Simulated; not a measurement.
# Cr4P4, PBE: a self-consistent calculation at fixed positions

Program: an electronic-structure code (development build), plane waves with its own PAW datasets. The cell matches entry 9008930 of the Crystallography Open Database, at 0.971 times its volume per atom.

## Input

Lengths are in Å, energies in eV and positions fractional. Keys for the starting density, mixing and convergence are left out.

```yaml
crystal:
  lattice:
    - [5.881366, 0.0, 0.0]
    - [0.0, 5.313032, 0.0]
    - [0.0, 0.0, 3.099104]
  atoms:
    - { symbol: Cr, position: [0.16, 0.0, 0.25] }
    - { symbol: Cr, position: [0.84, 0.0, 0.75] }
    - { symbol: Cr, position: [0.66, 0.5, 0.75] }
    - { symbol: Cr, position: [0.34, 0.5, 0.25] }
    - { symbol: P, position: [0.63, 0.2, 0.25] }
    - { symbol: P, position: [0.37, 0.8, 0.75] }
    - { symbol: P, position: [0.13, 0.3, 0.75] }
    - { symbol: P, position: [0.87, 0.7, 0.25] }
kpoints:
  mp_grid: { grid: [3, 4, 6], shift: [0.0, 0.5, 0.5] }
magnetization:
  spin_polarized: false
scf:
  occupations: { method: fermi_dirac }
  lower_state_search: "off"
hamiltonian:
  pseudopotentials: { kind: paw }
  xc: pbe
basis:
  ecutwfc: 420
```

## Result

- Free energy: -16535.3007 eV per cell, -2066.9126 eV per atom (its zero depends on the PAW datasets)
- Energy extrapolated to zero smearing: -16535.1887 eV per cell
- Valence electrons: 76
- k-points at the start of the run: 12
- Spin: not polarised

Electrons near each atom are the smooth valence density's integral over a sphere (radii in Å: Cr 1.40, P 1.39). The spheres may overlap, only waves up to 11 Å⁻¹ are summed, and the values aren't ionic charges.

| Atom | Electrons |
|---|---|
| Cr 1 | 14.41 |
| Cr 2 | 14.41 |
| Cr 3 | 14.41 |
| Cr 4 | 14.41 |
| P 5 | 5.23 |
| P 6 | 5.23 |
| P 7 | 5.23 |
| P 8 | 5.23 |

Long-wave Fourier components of the smooth valence density, as its integral over the cell times exp(-iG·r), in electrons:

| h k l | d, Å | Re | Im |
|---|---|---|---|
| 1 1 0 | 3.942 | 21.2 | 0.00 |
| 1 -1 0 | 3.942 | 21.2 | 0.00 |
| 2 0 0 | 2.941 | -16.2 | 0.00 |
| 1 0 1 | 2.742 | -25.7 | 0.00 |
| 1 0 -1 | 2.742 | 25.7 | 0.00 |
| 0 2 0 | 2.656 | 30.1 | 0.00 |
| 2 1 0 | 2.573 | -4.50 | 0.00 |
| 2 -1 0 | 2.573 | 4.50 | 0.00 |
| 1 1 1 | 2.437 | 2.57 | 0.00 |
| 1 1 -1 | 2.437 | -2.57 | 0.00 |
| 1 -1 1 | 2.437 | -2.57 | 0.00 |
| 1 -1 -1 | 2.437 | 2.57 | 0.00 |
| 1 2 0 | 2.421 | 1.59 | 0.00 |
| 1 -2 0 | 2.421 | -1.59 | 0.00 |

This state isn't known to be the ground state.
